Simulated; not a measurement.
# CTi, CAM-B3LYP: a self-consistent calculation at fixed positions

Program: an electronic-structure code (development build), plane waves with its own PAW datasets. The cell is a crystal's, with a point defect. It was generated, and needn't be a real material.

## Input

Lengths are in Å, energies in eV and positions fractional. Keys for the starting density, mixing and convergence are left out.

```yaml
crystal:
  lattice:
    - [-0.030793, 2.16971, 2.149268]
    - [2.155333, -0.01279, 2.131266]
    - [2.164703, 2.161077, -0.02216]
  atoms:
    - { symbol: C, position: [0.036033, 0.976458, 0.985242] }
    - { symbol: Ti, position: [0.503946, 0.513195, 0.490962] }
kpoints:
  mp_grid: { grid: [4, 4, 4], shift: [0, 0, 0] }
magnetization:
  spin_polarized: false
scf:
  occupations: { method: cold, width: 0.1513 }
hamiltonian:
  pseudopotentials: { kind: paw }
  xc: cam_b3lyp
basis:
  ecutwfc: 420
```

## Result

The hybrid ran on the mesh above. Its free energy and density were then corrected to a 7×7×7 mesh, by adding the change that a BLYP run showed between the two meshes.

- Free energy: -2758.4259 eV per cell, -1379.2130 eV per atom (its zero depends on the PAW datasets)
- Valence electrons: 16
- k-points at the start of the run: 36
- Spin: not polarised

Electrons near each atom are the smooth valence density's integral over a sphere (radii in Å: C 1.06, Ti 1.40). The spheres may overlap, only waves up to 11 Å⁻¹ are summed, and the values aren't ionic charges.

| Atom | Electrons |
|---|---|
| C 1 | 4.01 |
| Ti 2 | 11.46 |

Long-wave Fourier components of the smooth valence density, as its integral over the cell times exp(-iG·r), in electrons:

| h k l | d, Å | Re | Im |
|---|---|---|---|
| 1 0 0 | 2.523 | -4.25 | -0.31 |
| 0 0 1 | 2.510 | -4.18 | -0.16 |
| 0 1 0 | 2.495 | -4.16 | 0.81 |
| 1 1 1 | 2.476 | -4.14 | 0.34 |
| 0 1 1 | 2.175 | 6.75 | 0.26 |
| 1 0 1 | 2.172 | 6.76 | -0.05 |
| 1 1 0 | 2.151 | 6.64 | -0.67 |
| 1 -1 0 | 1.544 | 3.59 | -0.01 |
| 1 0 -1 | 1.544 | 3.59 | -0.41 |
| 0 1 -1 | 1.530 | 3.53 | -0.39 |
| 1 1 2 | 1.529 | 3.54 | 0.07 |
| 2 1 1 | 1.527 | 3.51 | -0.34 |
| 1 2 1 | 1.515 | 3.43 | -0.33 |
| 1 -1 -1 | 1.320 | -2.04 | -0.10 |

This state isn't known to be the ground state.
